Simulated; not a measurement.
# I3HLi6, r2SCAN: a self-consistent calculation at fixed positions

Program: an electronic-structure code (development build), plane waves with its own PAW datasets. The cell is a known structure type with other elements put in, then strained and with its atoms displaced. It was generated, and needn't be a real material.

## Input

Lengths are in Å, energies in eV and positions fractional. Keys for the starting density, mixing and convergence are left out.

```yaml
crystal:
  lattice:
    - [0.066639, 4.63627, 4.573412]
    - [4.746325, -0.002785, 4.642837]
    - [4.799459, 4.758829, -0.055919]
  atoms:
    - { symbol: I, position: [0.996283, 0.004245, 0.996215] }
    - { symbol: I, position: [0.235703, 0.284735, 0.257483] }
    - { symbol: I, position: [0.727111, 0.7665, 0.765084] }
    - { symbol: H, position: [0.516889, 0.477125, 0.507274] }
    - { symbol: Li, position: [0.69229, 0.32591, 0.672752] }
    - { symbol: Li, position: [0.695956, 0.314476, 0.326924] }
    - { symbol: Li, position: [0.328866, 0.692222, 0.317072] }
    - { symbol: Li, position: [0.319797, 0.676059, 0.666265] }
    - { symbol: Li, position: [0.686686, 0.689225, 0.307538] }
    - { symbol: Li, position: [0.304088, 0.332473, 0.677119] }
kpoints:
  mp_grid: { grid: [4, 4, 3], shift: [0.0, 0.5, 0.5] }
magnetization:
  spin_polarized: false
scf:
  occupations: { method: fermi_dirac }
  lower_state_search: "off"
hamiltonian:
  pseudopotentials: { kind: paw }
  xc: r2scan
basis:
  ecutwfc: 500
```

## Result

- Free energy: -23833.9285 eV per cell, -2383.3928 eV per atom (its zero depends on the PAW datasets)
- Energy extrapolated to zero smearing: -23833.8514 eV per cell
- Valence electrons: 70
- k-points at the start of the run: 24
- Spin: not polarised

Electrons near each atom are the smooth valence density's integral over a sphere (radii in Å: I 1.40, H 0.66, Li 1.40). The spheres may overlap, only waves up to 11 Å⁻¹ are summed, and the values aren't ionic charges.

| Atom | Electrons |
|---|---|
| I 1 | 15.16 |
| I 2 | 15.05 |
| I 3 | 15.04 |
| H 4 | 0.77 |
| Li 5 | 2.82 |
| Li 6 | 2.78 |
| Li 7 | 2.73 |
| Li 8 | 2.77 |
| Li 9 | 2.76 |
| Li 10 | 2.78 |

Long-wave Fourier components of the smooth valence density, as its integral over the cell times exp(-iG·r), in electrons:

| h k l | d, Å | Re | Im |
|---|---|---|---|
| 0 0 1 | 5.505 | 7.67 | 0.11 |
| 0 1 0 | 5.425 | 5.65 | -0.02 |
| 1 1 1 | 5.417 | 8.39 | 0.30 |
| 1 0 0 | 5.317 | 6.87 | 0.50 |
| 0 1 1 | 4.738 | -5.33 | 5.88 |
| 1 0 1 | 4.697 | -6.31 | -0.39 |
| 1 1 0 | 4.635 | -6.40 | 0.61 |
| 1 1 2 | 3.379 | 33.6 | -3.36 |
| 0 1 -1 | 3.344 | 32.7 | -1.88 |
| 1 2 1 | 3.319 | 32.1 | -6.39 |
| 1 0 -1 | 3.308 | 32.1 | 3.88 |
| 1 -1 0 | 3.294 | 31.5 | 6.93 |
| 2 1 1 | 3.255 | 32.1 | 0.50 |
| 0 1 2 | 2.874 | 9.68 | 0.33 |

This state isn't known to be the ground state.
